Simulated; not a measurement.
# SnSe2, PBE with spin-orbit coupling: a self-consistent calculation at fixed positions

Program: an electronic-structure code (development build), plane waves with its own PAW datasets. The cell matches entry 1548807 of the Crystallography Open Database, at 0.976 times its volume per atom.

## Input

Lengths are in Å, energies in eV and positions fractional. Keys for the starting density, mixing and convergence are left out.

```yaml
crystal:
  lattice:
    - [3.78063458, 0.0, 0.0]
    - [-1.89031729, 3.2741228, 0.0]
    - [0.0, 0.0, 6.08710937]
  atoms:
    - { symbol: Sn, position: [0.0, 0.0, 0.0] }
    - { symbol: Se, position: [0.3333, 0.6667, 0.249] }
    - { symbol: Se, position: [0.6667, 0.3333, 0.751] }
kpoints:
  mp_grid: { grid: [6, 6, 3], shift: [0.0, 0.0, 0.5] }
magnetization:
  noncollinear: true
  spin_orbit: true
scf:
  occupations: { method: fermi_dirac, width: 0.0129 }
hamiltonian:
  pseudopotentials: { kind: paw_fr }
  xc: pbe
basis:
  ecutwfc: 420
```

## Result

- Free energy: -16965.6689 eV per cell, -5655.2230 eV per atom (its zero depends on the PAW datasets)
- Energy extrapolated to zero smearing: -16965.6689 eV per cell
- Valence electrons: 46
- k-points at the start of the run: 34
- Spin: spinor wavefunctions, with every site's spin moment under 0.01 μB

Electrons near each atom are the smooth valence density's integral over a sphere (radii in Å: Sn 1.40, Se 1.40). The spheres may overlap, only waves up to 11 Å⁻¹ are summed, and the values aren't ionic charges.

| Atom | Electrons |
|---|---|
| Sn 1 | 12.30 |
| Se 2 | 15.09 |
| Se 3 | 15.09 |

Long-wave Fourier components of the smooth valence density, as its integral over the cell times exp(-iG·r), in electrons:

| h k l | d, Å | Re | Im |
|---|---|---|---|
| 0 0 1 | 6.087 | 12.0 | 0.00 |
| 1 -1 0 | 3.274 | -2.82 | 0.00 |
| 1 0 0 | 3.274 | -2.81 | 0.00 |
| 0 1 0 | 3.274 | -2.81 | 0.00 |
| 0 0 2 | 3.044 | -13.7 | 0.00 |
| 1 -1 1 | 2.884 | 26.1 | 0.00 |
| 1 -1 -1 | 2.884 | -10.7 | 0.00 |
| 0 1 1 | 2.884 | 26.1 | 0.00 |
| 0 1 -1 | 2.884 | -10.7 | 0.00 |
| 1 0 1 | 2.884 | -10.7 | 0.00 |
| 1 0 -1 | 2.884 | 26.1 | 0.00 |
| 1 -1 2 | 2.229 | 14.9 | 0.00 |
| 1 -1 -2 | 2.229 | 14.4 | 0.00 |
| 0 1 2 | 2.229 | 14.9 | 0.00 |

This state isn't known to be the ground state.
